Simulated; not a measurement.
# P, a composed functional: a self-consistent calculation at fixed positions

Program: an electronic-structure code (development build), plane waves with its own PAW datasets. The system is an isolated atom, molecule or cluster in a periodic box.

## Input

Lengths are in Å, energies in eV and positions fractional. Keys for the starting density, mixing and convergence are left out.

```yaml
crystal:
  lattice:
    - [10.695059, 0.0, 0.0]
    - [0.0, 10.484658, 0.0]
    - [0.0, 0.0, 10.376349]
  atoms:
    - { symbol: P, position: [0.5, 0.5, 0.5], spin: 3.0 }
kpoints:
  mp_grid: { grid: [1, 1, 1], shift: [0, 0, 0] }
magnetization:
  spin_polarized: true
scf:
  occupations: { method: gaussian, width: 0.0105 }
hamiltonian:
  pseudopotentials: { kind: paw }
  xc: { exchange: pbe, correlation: pbe, exx: { coeff: 0.338 } }
basis:
  ecutwfc: 420
```

## Result

- Free energy: -753.2545 eV per cell, -753.2545 eV per atom (its zero depends on the PAW datasets)
- Valence electrons: 5
- k-points at the start of the run: 1
- Spin: collinear
- Total spin moment of the cell: about 3.0 μB

Electrons near each atom are the smooth valence density's integral over a sphere (radii in Å: P 1.39). The spheres may overlap, only waves up to 11 Å⁻¹ are summed, and the values aren't ionic charges. The spin moments are the program's own, from other spheres that don't overlap.

| Atom | Electrons | Spin moment, μB |
|---|---|---|
| P 1 | 3.74 | 3.00 |

Long-wave Fourier components of the smooth valence density, as its integral over the cell times exp(-iG·r), in electrons:

| h k l | d, Å | Re | Im |
|---|---|---|---|
| 1 0 0 | 10.695 | -4.57 | 0.00 |
| 0 1 0 | 10.485 | -4.56 | 0.00 |
| 0 0 1 | 10.376 | -4.55 | 0.00 |
| 1 1 0 | 7.487 | 4.18 | 0.00 |
| 1 -1 0 | 7.487 | 4.18 | 0.00 |
| 1 0 1 | 7.447 | 4.17 | 0.00 |
| 1 0 -1 | 7.447 | 4.17 | 0.00 |
| 0 1 1 | 7.375 | 4.15 | 0.00 |
| 0 1 -1 | 7.375 | 4.15 | 0.00 |
| 1 1 1 | 6.072 | -3.81 | 0.00 |
| 1 1 -1 | 6.072 | -3.81 | 0.00 |
| 1 -1 1 | 6.072 | -3.81 | 0.00 |
| 1 -1 -1 | 6.072 | -3.81 | 0.00 |
| 2 0 0 | 5.348 | 3.52 | 0.00 |

This state isn't known to be the ground state.
